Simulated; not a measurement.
# Zr2Tl2Se4, LDA: a self-consistent calculation at fixed positions

Program: an electronic-structure code (development build), plane waves with its own PAW datasets. The cell is a known structure type with other elements put in, at an estimated volume. It was generated, and needn't be a real material.

## Input

Lengths are in Å, energies in eV and positions fractional. Keys for the starting density, mixing and convergence are left out.

```yaml
crystal:
  lattice:
    - [0.0, 6.175528, 0.0]
    - [6.175528, 0.0, 0.0]
    - [3.087764, 3.087764, -5.916947]
  atoms:
    - { symbol: Zr, position: [0.5, 0.5, 0.0] }
    - { symbol: Zr, position: [0.25, 0.75, 0.5] }
    - { symbol: Tl, position: [0.0, 0.0, 0.0] }
    - { symbol: Tl, position: [0.75, 0.25, 0.5] }
    - { symbol: Se, position: [0.375, 0.375, 0.75] }
    - { symbol: Se, position: [0.625, 0.125, 0.25] }
    - { symbol: Se, position: [0.875, 0.875, 0.75] }
    - { symbol: Se, position: [0.125, 0.625, 0.25] }
kpoints:
  mp_grid: { grid: [4, 4, 3], shift: [0.5, 0.5, 0.5] }
magnetization:
  spin_polarized: false
scf:
  occupations: { method: fermi_dirac, width: 0.013 }
  lower_state_search: "off"
hamiltonian:
  pseudopotentials: { kind: paw }
  xc: lda
basis:
  ecutwfc: 420
```

## Result

- Free energy: -51983.3581 eV per cell, -6497.9198 eV per atom (its zero depends on the PAW datasets)
- Energy extrapolated to zero smearing: -51983.3553 eV per cell
- Valence electrons: 114
- k-points at the start of the run: 16
- Spin: not polarised

Electrons near each atom are the smooth valence density's integral over a sphere (radii in Å: Zr 1.40, Tl 1.40, Se 1.40). The spheres may overlap, only waves up to 11 Å⁻¹ are summed, and the values aren't ionic charges.

| Atom | Electrons |
|---|---|
| Zr 1 | 10.03 |
| Zr 2 | 10.03 |
| Tl 3 | 11.51 |
| Tl 4 | 11.51 |
| Se 5 | 15.19 |
| Se 6 | 15.19 |
| Se 7 | 15.19 |
| Se 8 | 15.19 |

Long-wave Fourier components of the smooth valence density, as its integral over the cell times exp(-iG·r), in electrons:

| h k l | d, Å | Re | Im |
|---|---|---|---|
| 0 1 0 | 5.475 | 1.14 | -1.14 |
| 0 1 1 | 5.475 | 1.14 | 1.15 |
| 1 0 0 | 5.475 | 1.14 | 1.14 |
| 1 0 1 | 5.475 | 1.15 | -1.14 |
| 1 1 0 | 3.514 | 29.8 | 47.8 |
| 1 1 2 | 3.514 | 29.8 | -47.8 |
| 1 -1 1 | 3.514 | 29.8 | 47.8 |
| 1 -1 -1 | 3.514 | 29.8 | -47.8 |
| 0 1 2 | 3.324 | 1.13 | -1.13 |
| 0 1 -1 | 3.324 | 1.13 | 1.13 |
| 1 0 2 | 3.324 | 1.13 | 1.13 |
| 1 0 -1 | 3.324 | 1.13 | -1.13 |
| 0 2 1 | 3.088 | -18.0 | 0.00 |
| 2 0 1 | 3.088 | -18.0 | 0.00 |

This state isn't known to be the ground state.
